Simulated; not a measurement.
# As2Cs2H4O8, r2SCAN: a self-consistent calculation at fixed positions

Program: an electronic-structure code (development build), plane waves with its own PAW datasets. The cell is strained, with displaced atoms. It was generated, and needn't be a real material.

## Input

Lengths are in Å, energies in eV and positions fractional. Keys for the starting density, mixing and convergence are left out.

```yaml
crystal:
  lattice:
    - [-8.0e-05, 5.469652, 3.877266]
    - [-9.4e-05, -5.469554, 3.877128]
    - [5.67381, -4.2e-05, -3.877324]
  atoms:
    - { symbol: As, position: [0.997602, 0.988789, 0.011391] }
    - { symbol: As, position: [0.753376, 0.248494, 0.50951] }
    - { symbol: Cs, position: [0.489552, 0.488167, 0.00456] }
    - { symbol: Cs, position: [0.249297, 0.741224, 0.511182] }
    - { symbol: H, position: [0.007616, 0.642996, 0.924877] }
    - { symbol: H, position: [0.738844, 0.079098, 0.072148] }
    - { symbol: H, position: [0.834864, 0.961796, 0.575194] }
    - { symbol: H, position: [0.403961, 0.258238, 0.431834] }
    - { symbol: O, position: [0.210714, 0.267095, 0.243879] }
    - { symbol: O, position: [0.031335, 0.983391, 0.7753] }
    - { symbol: O, position: [0.730267, 0.293472, 0.272697] }
    - { symbol: O, position: [0.030691, 0.458415, 0.731126] }
    - { symbol: O, position: [0.046667, 0.787214, 0.055009] }
    - { symbol: O, position: [0.73596, 0.970622, 0.952919] }
    - { symbol: O, position: [0.733345, 0.995388, 0.438195] }
    - { symbol: O, position: [0.518718, 0.272232, 0.545574] }
kpoints:
  mp_grid: { grid: [3, 3, 3], shift: [0.0, 0.0, 0.5] }
magnetization:
  spin_polarized: false
scf:
  occupations: { method: fermi_dirac, width: 0.0252 }
  lower_state_search: "off"
hamiltonian:
  pseudopotentials: { kind: paw }
  xc: r2scan
basis:
  ecutwfc: 500
```

## Result

- Free energy: -25712.7748 eV per cell, -1607.0484 eV per atom (its zero depends on the PAW datasets)
- Energy extrapolated to zero smearing: -25712.7748 eV per cell
- Valence electrons: 100
- k-points at the start of the run: 14
- Spin: not polarised

Electrons near each atom are the smooth valence density's integral over a sphere (radii in Å: As 1.40, Cs 1.40, H 0.66, O 0.95). The spheres may overlap, only waves up to 11 Å⁻¹ are summed, and the values aren't ionic charges.

| Atom | Electrons |
|---|---|
| As 1 | 17.46 |
| As 2 | 17.31 |
| Cs 3 | 6.70 |
| Cs 4 | 6.70 |
| H 5 | 1.08 |
| H 6 | 1.28 |
| H 7 | 0.78 |
| H 8 | 1.44 |
| O 9 | 5.79 |
| O 10 | 5.79 |
| O 11 | 5.77 |
| O 12 | 5.81 |
| O 13 | 6.13 |
| O 14 | 6.15 |
| O 15 | 6.08 |
| O 16 | 6.09 |

Long-wave Fourier components of the smooth valence density, as its integral over the cell times exp(-iG·r), in electrons:

| h k l | d, Å | Re | Im |
|---|---|---|---|
| 0 0 1 | 5.674 | -0.35 | -0.77 |
| 1 0 -1 | 5.526 | 16.1 | -16.4 |
| 0 1 -1 | 5.526 | 17.5 | 19.5 |
| 1 0 0 | 5.526 | 17.7 | 15.2 |
| 0 1 0 | 5.525 | 16.7 | -17.4 |
| 1 -1 0 | 5.470 | 0.37 | 0.49 |
| 1 -1 1 | 3.938 | 32.2 | -2.27 |
| 1 -1 -1 | 3.938 | 33.8 | 0.33 |
| 1 1 -1 | 3.877 | 1.02 | 1.48 |
| 1 0 -2 | 3.247 | 2.58 | 17.7 |
| 0 1 -2 | 3.247 | 16.5 | -1.62 |
| 1 0 1 | 3.246 | 17.5 | -3.14 |
| 0 1 1 | 3.246 | 3.59 | 18.2 |
| 1 1 -2 | 3.201 | 28.4 | 21.7 |

This state isn't known to be the ground state.
